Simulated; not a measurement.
# Na2Sn2BiSb, a composed functional: a self-consistent calculation at fixed positions

Program: an electronic-structure code (development build), plane waves with its own PAW datasets. The cell is a crystal's, with a point defect. It was generated, and needn't be a real material.

## Input

Lengths are in Å, energies in eV and positions fractional. Keys for the starting density, mixing and convergence are left out.

```yaml
crystal:
  lattice:
    - [2.084641, 3.606259, -0.001932]
    - [-2.082092, 3.604788, -0.00745]
    - [0.016669, -0.016363, 12.575668]
  atoms:
    - { symbol: Na, position: [0.247893, 0.305988, 0.689855] }
    - { symbol: Na, position: [0.747803, 0.594578, 0.22251] }
    - { symbol: Sn, position: [0.926784, 0.123121, 0.000141] }
    - { symbol: Sn, position: [0.928448, 0.03561, 0.5313] }
    - { symbol: Bi, position: [0.297249, 0.196081, 0.391083] }
    - { symbol: Sb, position: [0.677724, 0.704645, 0.893062] }
kpoints:
  mp_grid: { grid: [3, 3, 1], shift: [0, 0, 0] }
magnetization:
  spin_polarized: false
scf:
  occupations: { method: fermi_dirac }
hamiltonian:
  pseudopotentials: { kind: paw }
  xc:
    exchange: pbe
    correlation: pbe
    exx: { coeff: 0.121, omega: 0.329 }
basis:
  ecutwfc: 420
```

## Result

The hybrid ran on the mesh above. Its free energy and density were then corrected to a 5×5×2 mesh, by adding the change that a PBE run showed between the two meshes.

- Free energy: -33909.6905 eV per cell, -5651.6151 eV per atom (its zero depends on the PAW datasets)
- Valence electrons: 76
- k-points at the start of the run: 5
- Spin: not polarised

Electrons near each atom are the smooth valence density's integral over a sphere (radii in Å: Na 1.40, Sn 1.40, Bi 1.40, Sb 1.40). The spheres may overlap, only waves up to 11 Å⁻¹ are summed, and the values aren't ionic charges.

| Atom | Electrons |
|---|---|
| Na 1 | 8.24 |
| Na 2 | 8.24 |
| Sn 3 | 12.36 |
| Sn 4 | 12.29 |
| Bi 5 | 12.99 |
| Sb 6 | 13.28 |

Long-wave Fourier components of the smooth valence density, as its integral over the cell times exp(-iG·r), in electrons:

| h k l | d, Å | Re | Im |
|---|---|---|---|
| 0 0 1 | 12.576 | -1.28 | 2.06 |
| 0 0 2 | 6.288 | 15.2 | 12.2 |
| 0 0 3 | 4.192 | 4.88 | 9.63 |
| 1 0 0 | 3.609 | 9.70 | 8.45 |
| 0 1 0 | 3.607 | 7.93 | -10.4 |
| 1 1 0 | 3.606 | -9.47 | -11.7 |
| 0 1 -1 | 3.470 | -5.68 | 11.3 |
| 1 0 1 | 3.470 | 0.25 | 18.4 |
| 1 1 -1 | 3.468 | 7.49 | -12.3 |
| 1 0 -1 | 3.468 | -2.73 | 17.0 |
| 0 1 1 | 3.464 | -7.87 | 14.4 |
| 1 1 1 | 3.463 | -1.31 | -11.1 |
| 0 0 4 | 3.144 | 3.98 | 12.2 |
| 0 1 -2 | 3.133 | 25.4 | -6.56 |

This state isn't known to be the ground state.
